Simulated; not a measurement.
# La2S, a composed functional: a self-consistent calculation at fixed positions

Program: an electronic-structure code (development build), plane waves with its own PAW datasets. The cell is a known structure type with other elements put in, at an estimated volume. It was generated, and needn't be a real material.

## Input

Lengths are in Å, energies in eV and positions fractional. Keys for the starting density, mixing and convergence are left out.

```yaml
crystal:
  lattice:
    - [0.0, 3.878659, 3.878659]
    - [3.878659, 0.0, 3.878659]
    - [3.878659, 3.878659, 0.0]
  atoms:
    - { symbol: La, position: [0.25, 0.25, 0.25] }
    - { symbol: La, position: [0.75, 0.75, 0.75] }
    - { symbol: S, position: [0.0, 0.0, 0.0] }
kpoints:
  mp_grid: { grid: [4, 4, 4], shift: [0.0, 0.0, 0.0] }
magnetization:
  spin_polarized: false
scf:
  occupations: { method: cold, width: 0.0232 }
  lower_state_search: "off"
hamiltonian:
  pseudopotentials: { kind: paw }
  xc: { exchange: { pbe: 0.74, rpw86: 0.26 }, correlation: pbesol }
basis:
  ecutwfc: 420
```

## Result

- Free energy: -13462.0658 eV per cell, -4487.3553 eV per atom (its zero depends on the PAW datasets)
- Energy extrapolated to zero smearing: -13462.0647 eV per cell
- Valence electrons: 28
- k-points at the start of the run: 8
- Spin: not polarised

Electrons near each atom are the smooth valence density's integral over a sphere (radii in Å: La 1.40, S 1.32). The spheres may overlap, only waves up to 11 Å⁻¹ are summed, and the values aren't ionic charges.

| Atom | Electrons |
|---|---|
| La 1 | 8.16 |
| La 2 | 8.16 |
| S 3 | 5.17 |

Long-wave Fourier components of the smooth valence density, as its integral over the cell times exp(-iG·r), in electrons:

| h k l | d, Å | Re | Im |
|---|---|---|---|
| 0 0 1 | 4.479 | 4.13 | 0.00 |
| 0 1 0 | 4.479 | 4.13 | 0.00 |
| 1 0 0 | 4.479 | 4.13 | 0.00 |
| 1 1 1 | 4.479 | 4.13 | 0.00 |
| 0 1 1 | 3.879 | -7.49 | 0.00 |
| 1 0 1 | 3.879 | -7.49 | 0.00 |
| 1 1 0 | 3.879 | -7.49 | 0.00 |
| 0 1 -1 | 2.743 | 9.01 | 0.00 |
| 1 0 -1 | 2.743 | 9.01 | 0.00 |
| 1 1 2 | 2.743 | 9.01 | 0.00 |
| 1 2 1 | 2.743 | 9.01 | 0.00 |
| 1 -1 0 | 2.743 | 9.01 | 0.00 |
| 2 1 1 | 2.743 | 9.01 | 0.00 |
| 0 1 2 | 2.339 | 1.37 | 0.00 |

This state isn't known to be the ground state.
